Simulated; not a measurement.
# O3SnBr3, a composed functional: a self-consistent calculation at fixed positions

Program: an electronic-structure code (development build), plane waves with its own PAW datasets. The cell is a known structure type with other elements put in, then strained and with its atoms displaced. It was generated, and needn't be a real material.

## Input

Lengths are in Å, energies in eV and positions fractional. Keys for the starting density, mixing and convergence are left out.

```yaml
crystal:
  lattice:
    - [5.1801, 0.03039, 0.056938]
    - [0.03039, 5.344155, -0.068717]
    - [0.056938, -0.068717, 5.324518]
  atoms:
    - { symbol: O, position: [0.516162, 0.523408, 0.015257] }
    - { symbol: O, position: [0.980017, 0.489429, 0.475277] }
    - { symbol: O, position: [0.504324, 0.988914, 0.466471] }
    - { symbol: Sn, position: [0.492417, 0.495958, 0.494459] }
    - { symbol: Br, position: [0.46706, 0.008673, 0.022585] }
    - { symbol: Br, position: [0.011273, 0.511815, 0.99634] }
    - { symbol: Br, position: [0.945716, 0.02583, 0.523701] }
kpoints:
  mp_grid: { grid: [4, 4, 4], shift: [0.0, 0.5, 0.0] }
magnetization:
  spin_polarized: false
scf:
  occupations: { method: gaussian, width: 0.0467 }
  lower_state_search: "off"
hamiltonian:
  pseudopotentials: { kind: paw }
  xc:
    exchange: { pbe: { weight: 1.0, kappa: 0.921, mu: 0.1575 } }
    correlation: lda
basis:
  ecutwfc: 420
```

## Result

- Free energy: -16099.8872 eV per cell, -2299.9839 eV per atom (its zero depends on the PAW datasets)
- Energy extrapolated to zero smearing: -16099.8829 eV per cell
- Valence electrons: 53
- k-points at the start of the run: 32
- Spin: not polarised

Electrons near each atom are the smooth valence density's integral over a sphere (radii in Å: O 0.95, Sn 1.40, Br 1.40). The spheres may overlap, only waves up to 11 Å⁻¹ are summed, and the values aren't ionic charges.

| Atom | Electrons |
|---|---|
| O 1 | 5.30 |
| O 2 | 5.32 |
| O 3 | 5.33 |
| Sn 4 | 11.82 |
| Br 5 | 5.77 |
| Br 6 | 5.75 |
| Br 7 | 5.77 |

Long-wave Fourier components of the smooth valence density, as its integral over the cell times exp(-iG·r), in electrons:

| h k l | d, Å | Re | Im |
|---|---|---|---|
| 0 1 0 | 5.343 | -11.4 | -0.20 |
| 0 0 1 | 5.322 | -11.2 | -2.73 |
| 1 0 0 | 5.179 | -11.5 | 1.15 |
| 0 1 -1 | 3.820 | 0.85 | 1.19 |
| 1 0 1 | 3.753 | 0.96 | 0.11 |
| 1 1 0 | 3.741 | 0.70 | -0.99 |
| 0 1 1 | 3.723 | 1.15 | 2.04 |
| 1 -1 0 | 3.696 | 0.44 | 1.45 |
| 1 0 -1 | 3.672 | 1.26 | -4.20 |
| 1 -1 1 | 3.085 | -3.54 | -0.68 |
| 1 1 -1 | 3.064 | -3.30 | -2.83 |
| 1 1 1 | 3.057 | -4.09 | 0.47 |
| 1 -1 -1 | 2.989 | -2.66 | -3.65 |
| 0 2 0 | 2.671 | 25.4 | -0.95 |

This state isn't known to be the ground state.
